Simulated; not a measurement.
# Cu3NbS4, a composed functional: a self-consistent calculation at fixed positions

Program: an electronic-structure code (development build), plane waves with its own PAW datasets. The cell is strained, with displaced atoms. It was generated, and needn't be a real material.

## Input

Lengths are in Å, energies in eV and positions fractional. Keys for the starting density, mixing and convergence are left out.

```yaml
crystal:
  lattice:
    - [5.584349, 0.038011, -0.057336]
    - [0.038011, 5.592521, -0.0412]
    - [-0.057336, -0.0412, 5.641518]
  atoms:
    - { symbol: Cu, position: [0.494227, 0.997309, 0.005305] }
    - { symbol: Cu, position: [0.984321, 0.503755, 0.00825] }
    - { symbol: Cu, position: [0.006795, 0.978144, 0.494423] }
    - { symbol: Nb, position: [0.006683, 0.98919, 0.01149] }
    - { symbol: S, position: [0.242935, 0.228849, 0.236368] }
    - { symbol: S, position: [0.235623, 0.780815, 0.745924] }
    - { symbol: S, position: [0.743316, 0.773612, 0.21739] }
    - { symbol: S, position: [0.771075, 0.240083, 0.739662] }
kpoints:
  mp_grid: { grid: [2, 2, 2], shift: [0, 0, 0] }
magnetization:
  spin_polarized: false
scf:
  occupations: { method: fermi_dirac }
hamiltonian:
  pseudopotentials: { kind: paw }
  xc:
    exchange: hjs_pbesol
    correlation: pbesol
    exx: { coeff: 0.208, omega: 0.289 }
basis:
  ecutwfc: 420
```

## Result

The hybrid ran on the mesh above. Its free energy and density were then corrected to a 3×3×3 mesh, by adding the change that a PBEsol run showed between the two meshes.

- Free energy: -27862.7786 eV per cell, -3482.8473 eV per atom (its zero depends on the PAW datasets)
- Valence electrons: 94
- k-points at the start of the run: 8
- Spin: not polarised

Electrons near each atom are the smooth valence density's integral over a sphere (radii in Å: Cu 1.40, Nb 1.40, S 1.32). The spheres may overlap, only waves up to 11 Å⁻¹ are summed, and the values aren't ionic charges.

| Atom | Electrons |
|---|---|
| Cu 1 | 18.76 |
| Cu 2 | 18.54 |
| Cu 3 | 18.74 |
| Nb 4 | 11.72 |
| S 5 | 5.48 |
| S 6 | 5.50 |
| S 7 | 5.54 |
| S 8 | 5.31 |

Long-wave Fourier components of the smooth valence density, as the integral over the cell of the density times exp(-iG·r), in electrons:

| h k l | d, Å | Re | Im |
|---|---|---|---|
| 0 0 1 | 5.640 | 28.7 | -2.68 |
| 0 1 0 | 5.592 | 30.1 | 3.67 |
| 1 0 0 | 5.583 | 28.8 | -0.11 |
| 1 0 -1 | 4.009 | -7.59 | 2.29 |
| 0 1 -1 | 4.000 | -7.36 | 0.62 |
| 1 1 0 | 3.978 | -7.44 | -1.24 |
| 0 1 1 | 3.943 | -7.10 | -1.36 |
| 1 0 1 | 3.928 | -7.67 | 0.94 |
| 1 -1 0 | 3.925 | -7.55 | -6.07 |
| 1 1 -1 | 3.289 | -39.3 | -15.2 |
| 1 -1 -1 | 3.228 | -36.7 | 11.0 |
| 1 -1 1 | 3.215 | -36.1 | -11.2 |
| 1 1 1 | 3.213 | -38.5 | 8.57 |
| 0 0 2 | 2.820 | 39.6 | -4.07 |

This state isn't known to be the ground state.
